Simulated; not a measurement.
# Si6Sn, r2SCAN: a self-consistent calculation at fixed positions

Program: an electronic-structure code (development build), plane waves with its own PAW datasets. The cell is a crystal's, with a point defect. It was generated, and needn't be a real material.

## Input

Lengths are in Å, energies in eV and positions fractional. Keys for the starting density, mixing and convergence are left out.

```yaml
crystal:
  lattice:
    - [5.517462, 0.072967, -0.075578]
    - [0.072967, 5.466909, 0.014179]
    - [-0.075578, 0.014179, 5.427087]
  atoms:
    - { symbol: Si, position: [0.198006, 0.51186, 0.493677] }
    - { symbol: Si, position: [0.533014, 0.197836, 0.477305] }
    - { symbol: Si, position: [0.785364, 0.494394, 0.45259] }
    - { symbol: Si, position: [0.46615, 0.834005, 0.498111] }
    - { symbol: Sn, position: [0.495381, 0.498497, 0.220674] }
    - { symbol: Si, position: [0.503751, 0.501382, 0.802391] }
    - { symbol: Si, position: [0.016914, 0.988689, 0.996821] }
kpoints:
  mp_grid: { grid: [3, 4, 4], shift: [0.5, 0.5, 0.5] }
magnetization:
  spin_polarized: false
scf:
  occupations: { method: fermi_dirac, width: 0.1321 }
  lower_state_search: "off"
hamiltonian:
  pseudopotentials: { kind: paw }
  xc: r2scan
basis:
  ecutwfc: 500
```

## Result

- Free energy: -9856.4374 eV per cell, -1408.0625 eV per atom (its zero depends on the PAW datasets)
- Energy extrapolated to zero smearing: -9856.2733 eV per cell
- Valence electrons: 38
- k-points at the start of the run: 24
- Spin: not polarised

Electrons near each atom are the smooth valence density's integral over a sphere (radii in Å: Si 1.40, Sn 1.40). The spheres may overlap, only waves up to 11 Å⁻¹ are summed, and the values aren't ionic charges.

| Atom | Electrons |
|---|---|
| Si 1 | 3.87 |
| Si 2 | 4.27 |
| Si 3 | 4.30 |
| Si 4 | 3.86 |
| Sn 5 | 13.47 |
| Si 6 | 3.67 |
| Si 7 | 2.54 |

Long-wave Fourier components of the smooth valence density, as its integral over the cell times exp(-iG·r), in electrons:

| h k l | d, Å | Re | Im |
|---|---|---|---|
| 1 0 0 | 5.514 | -15.5 | -0.49 |
| 0 1 0 | 5.465 | -14.7 | -0.04 |
| 0 0 1 | 5.426 | -5.09 | -10.0 |
| 1 1 0 | 3.935 | 11.9 | 0.31 |
| 1 0 -1 | 3.922 | 1.88 | -8.34 |
| 0 1 1 | 3.862 | 1.08 | 8.65 |
| 0 1 -1 | 3.839 | 1.80 | -8.23 |
| 1 -1 0 | 3.831 | 9.86 | -0.47 |
| 1 0 1 | 3.815 | 2.18 | 7.82 |
| 1 1 -1 | 3.209 | 3.75 | 7.08 |
| 1 -1 -1 | 3.164 | 5.39 | 7.00 |
| 1 1 1 | 3.162 | 4.03 | -7.17 |
| 1 -1 1 | 3.096 | 4.54 | -6.91 |
| 2 0 0 | 2.757 | 9.13 | 0.12 |

This state isn't known to be the ground state.
